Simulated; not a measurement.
# Cl2Ba2H2, r2SCAN: a self-consistent calculation at fixed positions

Program: an electronic-structure code (development build), plane waves with its own PAW datasets. The cell is a known structure type with other elements put in, then strained and with its atoms displaced. It was generated, and needn't be a real material.

## Input

Lengths are in Å, energies in eV and positions fractional. Keys for the starting density, mixing and convergence are left out.

```yaml
crystal:
  lattice:
    - [4.376078, 0.014343, -0.011492]
    - [0.014343, 4.334698, 0.021169]
    - [-0.018739, 0.034519, 7.081384]
  atoms:
    - { symbol: Cl, position: [0.2415, 0.237758, 0.642717] }
    - { symbol: Cl, position: [0.749529, 0.766428, 0.366378] }
    - { symbol: Ba, position: [0.2905, 0.174748, 0.171959] }
    - { symbol: Ba, position: [0.698479, 0.734096, 0.824196] }
    - { symbol: H, position: [0.702174, 0.261545, 0.016867] }
    - { symbol: H, position: [0.253619, 0.746994, 0.991327] }
kpoints:
  mp_grid: { grid: [4, 4, 3], shift: [0.0, 0.0, 0.5] }
magnetization:
  spin_polarized: false
scf:
  occupations: { method: methfessel_paxton, width: 0.0734 }
  lower_state_search: "off"
hamiltonian:
  pseudopotentials: { kind: paw }
  xc: r2scan
total_charge: 2
basis:
  ecutwfc: 500
```

## Result

- Free energy: -14146.2104 eV per cell, -2357.7017 eV per atom (its zero depends on the PAW datasets)
- Energy extrapolated to zero smearing: -14146.2109 eV per cell
- Valence electrons: 34
- k-points at the start of the run: 26
- Spin: not polarised

Electrons near each atom are the smooth valence density's integral over a sphere (radii in Å: Cl 1.28, Ba 1.40, H 0.66). The spheres may overlap, only waves up to 11 Å⁻¹ are summed, and the values aren't ionic charges.

| Atom | Electrons |
|---|---|
| Cl 1 | 5.97 |
| Cl 2 | 5.98 |
| Ba 3 | 7.27 |
| Ba 4 | 7.24 |
| H 5 | 0.58 |
| H 6 | 0.59 |

Long-wave Fourier components of the smooth valence density, as its integral over the cell times exp(-iG·r), in electrons:

| h k l | d, Å | Re | Im |
|---|---|---|---|
| 0 0 1 | 7.081 | 0.98 | 0.27 |
| 1 0 0 | 4.376 | -3.25 | -0.16 |
| 0 1 0 | 4.335 | 2.84 | 0.58 |
| 1 0 -1 | 3.731 | -0.56 | -0.33 |
| 1 0 1 | 3.714 | -2.72 | -0.47 |
| 0 1 1 | 3.713 | -1.02 | -2.43 |
| 0 1 -1 | 3.681 | 1.42 | 2.33 |
| 0 0 2 | 3.541 | -5.01 | -0.10 |
| 1 1 0 | 3.090 | -12.5 | -2.19 |
| 1 -1 0 | 3.069 | 11.8 | -1.50 |
| 1 1 1 | 2.835 | 3.73 | -0.70 |
| 1 1 -1 | 2.829 | 1.53 | -0.70 |
| 1 -1 -1 | 2.827 | -0.77 | -1.83 |
| 1 -1 1 | 2.805 | -4.85 | -0.25 |

This state isn't known to be the ground state.
